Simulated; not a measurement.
# O6V4, BLYP: a self-consistent calculation at fixed positions

Program: an electronic-structure code (development build), plane waves with its own PAW datasets. The cell is strained, with displaced atoms. It was generated, and needn't be a real material.

## Input

Lengths are in Å, energies in eV and positions fractional. Keys for the starting density, mixing and convergence are left out.

```yaml
crystal:
  lattice:
    - [4.39492232, 2.54211992, -0.00242947]
    - [4.395348, -2.54285178, 0.00095645]
    - [5.69552145, 0.00267142, -4.74070682]
  atoms:
    - { symbol: O, position: [0.16609692, 0.4999527, 0.25928521] }
    - { symbol: O, position: [0.48108933, 0.80739891, 0.26815404] }
    - { symbol: O, position: [0.7983645, 0.48979087, 0.76239036] }
    - { symbol: O, position: [0.49536381, 0.19959357, 0.73916727] }
    - { symbol: O, position: [0.20209245, 0.79409814, 0.75146018] }
    - { symbol: O, position: [0.82371593, 0.17371102, 0.2483741] }
    - { symbol: V, position: [0.77515235, 0.76267637, 0.95656859] }
    - { symbol: V, position: [0.23444993, 0.23772908, 0.54378962] }
    - { symbol: V, position: [0.2337145, 0.22055868, 0.04722268] }
    - { symbol: V, position: [0.75487674, 0.76316889, 0.45656012] }
kpoints:
  mp_grid: { grid: [5, 5, 4], shift: [0.0, 0.0, 0.5] }
magnetization:
  spin_polarized: false
scf:
  occupations: { method: fermi_dirac, width: 0.0215 }
  lower_state_search: "off"
hamiltonian:
  pseudopotentials: { kind: paw }
  xc: blyp
basis:
  ecutwfc: 420
```

## Result

- Free energy: -15092.8347 eV per cell, -1509.2835 eV per atom (its zero depends on the PAW datasets)
- Energy extrapolated to zero smearing: -15092.8291 eV per cell
- Valence electrons: 88
- k-points at the start of the run: 50
- Spin: not polarised

Electrons near each atom are the smooth valence density's integral over a sphere (radii in Å: O 0.95, V 1.40). The spheres may overlap, only waves up to 11 Å⁻¹ are summed, and the values aren't ionic charges.

| Atom | Electrons |
|---|---|
| O 1 | 5.71 |
| O 2 | 5.68 |
| O 3 | 5.68 |
| O 4 | 5.69 |
| O 5 | 6.04 |
| O 6 | 6.17 |
| V 7 | 13.56 |
| V 8 | 13.54 |
| V 9 | 14.06 |
| V 10 | 13.91 |

Long-wave Fourier components of the smooth valence density, as its integral over the cell times exp(-iG·r), in electrons:

| h k l | d, Å | Re | Im |
|---|---|---|---|
| 0 0 1 | 4.740 | -0.83 | -0.16 |
| 1 1 1 | 4.238 | -0.18 | 0.81 |
| 1 0 1 | 4.185 | 1.58 | -0.87 |
| 0 1 1 | 4.183 | 1.09 | -1.53 |
| 0 1 0 | 3.773 | 1.04 | 0.12 |
| 1 0 0 | 3.769 | 1.46 | -0.60 |
| 1 1 2 | 3.680 | -36.6 | -0.65 |
| 1 1 0 | 2.811 | -28.1 | -1.28 |
| 1 0 2 | 2.744 | -12.0 | 0.65 |
| 0 1 2 | 2.741 | -12.7 | -1.07 |
| 1 -1 0 | 2.542 | 17.0 | -0.14 |
| 1 2 2 | 2.538 | -4.33 | -0.15 |
| 2 1 2 | 2.538 | -4.27 | -0.53 |
| 0 1 -1 | 2.409 | 0.20 | 1.00 |

This state isn't known to be the ground state.
